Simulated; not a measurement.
# Ta6B8, r2SCAN: a self-consistent calculation at fixed positions

Program: an electronic-structure code (development build), plane waves with its own PAW datasets. The cell is a slab in vacuum. It was generated, and needn't be a real material.

## Input

Lengths are in Å, energies in eV and positions fractional. Keys for the starting density, mixing and convergence are left out.

```yaml
crystal:
  lattice:
    - [8.11934, 0.0, 0.0]
    - [-0.401403, 2.929395, 0.0]
    - [0.0, 0.0, 22.8943017]
  atoms:
    - { symbol: Ta, position: [0.439219, 0.257414, 0.4623255] }
    - { symbol: Ta, position: [0.559012, 0.368012, 0.60497925] }
    - { symbol: Ta, position: [0.654476, 0.810081, 0.37127143] }
    - { symbol: Ta, position: [0.765369, 0.927203, 0.51232189] }
    - { symbol: Ta, position: [0.103305, 0.565233, 0.48648525] }
    - { symbol: Ta, position: [0.226325, 0.70746, 0.62872858] }
    - { symbol: B, position: [0.938322, 0.987637, 0.42258904] }
    - { symbol: B, position: [0.056294, 0.091294, 0.56555429] }
    - { symbol: B, position: [0.151774, 0.09014, 0.40971201] }
    - { symbol: B, position: [0.271791, 0.207827, 0.54992117] }
    - { symbol: B, position: [0.81587, 0.428439, 0.43264211] }
    - { symbol: B, position: [0.939085, 0.502922, 0.57664816] }
    - { symbol: B, position: [0.280684, 0.637206, 0.39882172] }
    - { symbol: B, position: [0.399223, 0.73487, 0.54055896] }
kpoints:
  mp_grid: { grid: [3, 6, 1], shift: [0.5, 0.0, 0.0] }
magnetization:
  spin_polarized: false
scf:
  occupations: { method: fermi_dirac }
  lower_state_search: "off"
hamiltonian:
  pseudopotentials: { kind: paw }
  xc: r2scan
efield:
  axis: 3
  dipole_correction: true
  amplitude: 0.138
basis:
  ecutwfc: 500
```

## Result

- Free energy: -60913.8444 eV per cell, -4350.9889 eV per atom (its zero depends on the PAW datasets)
- Energy extrapolated to zero smearing: -60913.7018 eV per cell
- Valence electrons: 102
- k-points at the start of the run: 10
- Spin: not polarised

Electrons near each atom are the smooth valence density's integral over a sphere (radii in Å: Ta 1.40, B 1.15). The spheres may overlap, only waves up to 11 Å⁻¹ are summed, and the values aren't ionic charges.

| Atom | Electrons |
|---|---|
| Ta 1 | 11.30 |
| Ta 2 | 11.01 |
| Ta 3 | 10.99 |
| Ta 4 | 11.21 |
| Ta 5 | 11.56 |
| Ta 6 | 11.16 |
| B 7 | 3.20 |
| B 8 | 3.40 |
| B 9 | 3.16 |
| B 10 | 3.42 |
| B 11 | 3.16 |
| B 12 | 2.96 |
| B 13 | 2.83 |
| B 14 | 3.22 |

Long-wave Fourier components of the smooth valence density, as the integral over the cell of the density times exp(-iG·r), in electrons:

| h k l | d, Å | Re | Im |
|---|---|---|---|
| 0 0 1 | 22.894 | -87.1 | 2.98 |
| 0 0 2 | 11.447 | 51.1 | -3.78 |
| 1 0 0 | 8.044 | -8.99 | -3.06 |
| 0 0 3 | 7.631 | -13.8 | 1.61 |
| 1 0 1 | 7.589 | 15.7 | 2.91 |
| 1 0 -1 | 7.589 | -4.03 | 2.08 |
| 1 0 2 | 6.582 | -10.2 | -1.23 |
| 1 0 -2 | 6.582 | 13.3 | -1.10 |
| 0 0 4 | 5.724 | -7.85 | 2.54 |
| 1 0 3 | 5.536 | -4.46 | -1.01 |
| 1 0 -3 | 5.536 | -12.7 | 0.67 |
| 1 0 4 | 4.664 | 18.8 | 2.06 |
| 1 0 -4 | 4.664 | 3.80 | -0.20 |
| 0 0 5 | 4.579 | 9.40 | -6.72 |

This state isn't known to be the ground state.
